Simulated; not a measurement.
# C2H6, ωPBEh: a self-consistent calculation at fixed positions

Program: an electronic-structure code (development build), plane waves with its own PAW datasets. The system is an isolated atom, molecule or cluster in a periodic box.

## Input

Lengths are in Å, energies in eV and positions fractional. Keys for the starting density, mixing and convergence are left out.

```yaml
crystal:
  lattice:
    - [13.216696, 0.0, 0.0]
    - [0.0, 13.914108, 0.0]
    - [0.0, 0.0, 13.116228]
  atoms:
    - { symbol: C, position: [0.511900137, 0.4488806, 0.524473116] }
    - { symbol: C, position: [0.492841297, 0.549386645, 0.481571566] }
    - { symbol: H, position: [0.449722444, 0.426466947, 0.568045013] }
    - { symbol: H, position: [0.578339038, 0.449745533, 0.575109186] }
    - { symbol: H, position: [0.526148462, 0.400526206, 0.464735276] }
    - { symbol: H, position: [0.552031516, 0.560922046, 0.424890814] }
    - { symbol: H, position: [0.495821806, 0.599473794, 0.53912653] }
    - { symbol: H, position: [0.421660962, 0.548566222, 0.444483961] }
kpoints:
  mp_grid: { grid: [1, 1, 1], shift: [0, 0, 0] }
magnetization:
  spin_polarized: false
scf:
  occupations: { method: fermi_dirac, width: 0.0108 }
hamiltonian:
  pseudopotentials: { kind: paw }
  xc: wpbeh
basis:
  ecutwfc: 420
```

## Result

- Free energy: -599.3127 eV per cell, -74.9141 eV per atom (its zero depends on the PAW datasets)
- Valence electrons: 14
- k-points at the start of the run: 1
- Spin: not polarised

Electrons near each atom are the smooth valence density's integral over a sphere (radii in Å: C 1.06, H 0.66). The spheres may overlap, only waves up to 11 Å⁻¹ are summed, and the values aren't ionic charges.

| Atom | Electrons |
|---|---|
| C 1 | 4.72 |
| C 2 | 4.74 |
| H 3 | 0.94 |
| H 4 | 0.87 |
| H 5 | 0.94 |
| H 6 | 0.88 |
| H 7 | 0.96 |
| H 8 | 0.92 |

Long-wave Fourier components of the smooth valence density, as its integral over the cell times exp(-iG·r), in electrons:

| h k l | d, Å | Re | Im |
|---|---|---|---|
| 0 1 0 | 13.914 | -12.6 | -0.12 |
| 1 0 0 | 13.217 | -13.3 | 0.26 |
| 0 0 1 | 13.116 | -13.2 | 0.24 |
| 1 1 0 | 9.583 | 12.3 | -0.13 |
| 1 -1 0 | 9.583 | 11.7 | -0.34 |
| 0 1 1 | 9.544 | 12.6 | -0.11 |
| 0 1 -1 | 9.544 | 11.3 | 0.31 |
| 1 0 1 | 9.310 | 12.4 | -0.45 |
| 1 0 -1 | 9.310 | 12.7 | 0.00 |
| 1 1 1 | 7.738 | -12.1 | 0.31 |
| 1 1 -1 | 7.738 | -11.1 | -0.09 |
| 1 -1 1 | 7.738 | -10.3 | 0.47 |
| 1 -1 -1 | 7.738 | -11.8 | 0.10 |
| 0 2 0 | 6.957 | 9.14 | 0.17 |

This state isn't known to be the ground state.
